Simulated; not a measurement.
# Cr2F4, r2SCAN0: a self-consistent calculation at fixed positions

Program: an electronic-structure code (development build), plane waves with its own PAW datasets. The cell is a known structure type with other elements put in, at an estimated volume. It was generated, and needn't be a real material.

## Input

Lengths are in Å, energies in eV and positions fractional. Keys for the starting density, mixing and convergence are left out.

```yaml
crystal:
  lattice:
    - [4.745839, 0.0, 0.0]
    - [0.0, 4.745839, 0.0]
    - [0.0, 0.0, 3.216152]
  atoms:
    - { symbol: Cr, position: [0.0, 0.0, 0.0], spin: 3.0 }
    - { symbol: Cr, position: [0.5, 0.5, 0.5], spin: 3.0 }
    - { symbol: F, position: [0.30341, 0.30341, 0.0] }
    - { symbol: F, position: [0.19659, 0.80341, 0.5] }
    - { symbol: F, position: [0.69659, 0.69659, 0.0] }
    - { symbol: F, position: [0.80341, 0.19659, 0.5] }
kpoints:
  mp_grid: { grid: [4, 4, 6], shift: [0, 0, 0] }
magnetization:
  spin_polarized: true
scf:
  occupations: { method: fermi_dirac }
hamiltonian:
  pseudopotentials: { kind: paw }
  xc: r2scan0
basis:
  ecutwfc: 500
```

## Result

- Free energy: -10005.4220 eV per cell, -1667.5703 eV per atom (its zero depends on the PAW datasets)
- Energy extrapolated to zero smearing: -10005.4220 eV per cell
- Valence electrons: 56
- k-points at the start of the run: 24
- Spin: collinear
- Total spin moment of the cell: about 8.0 μB

Electrons near each atom are the smooth valence density's integral over a sphere (radii in Å: Cr 1.40, F 0.96). The spheres may overlap, only waves up to 11 Å⁻¹ are summed, and the values aren't ionic charges. The spin moments are the program's own, from other spheres that don't overlap.

| Atom | Electrons | Spin moment, μB |
|---|---|---|
| Cr 1 | 13.32 | 3.25 |
| Cr 2 | 13.32 | 3.25 |
| F 3 | 6.82 | 0.05 |
| F 4 | 6.82 | 0.05 |
| F 5 | 6.82 | 0.05 |
| F 6 | 6.82 | 0.05 |

Long-wave Fourier components of the smooth valence density, as the integral over the cell of the density times exp(-iG·r), in electrons:

| h k l | d, Å | Re | Im |
|---|---|---|---|
| 1 1 0 | 3.356 | 22.4 | 0.00 |
| 1 -1 0 | 3.356 | 22.4 | 0.00 |
| 0 1 1 | 2.662 | 10.6 | 0.00 |
| 0 1 -1 | 2.662 | 10.6 | 0.00 |
| 1 0 1 | 2.662 | 10.6 | 0.00 |
| 1 0 -1 | 2.662 | 10.6 | 0.00 |
| 0 2 0 | 2.373 | 1.17 | 0.00 |
| 2 0 0 | 2.373 | 1.17 | 0.00 |
| 1 1 1 | 2.322 | -16.5 | 0.00 |
| 1 1 -1 | 2.322 | -16.5 | 0.00 |
| 1 -1 1 | 2.322 | 16.5 | 0.00 |
| 1 -1 -1 | 2.322 | 16.5 | 0.00 |
| 1 2 0 | 2.122 | 10.3 | 0.00 |
| 1 -2 0 | 2.122 | -10.3 | 0.00 |

This state isn't known to be the ground state. A hybrid can settle in a wrong state on a partly filled d or f shell, so these values are doubtful.
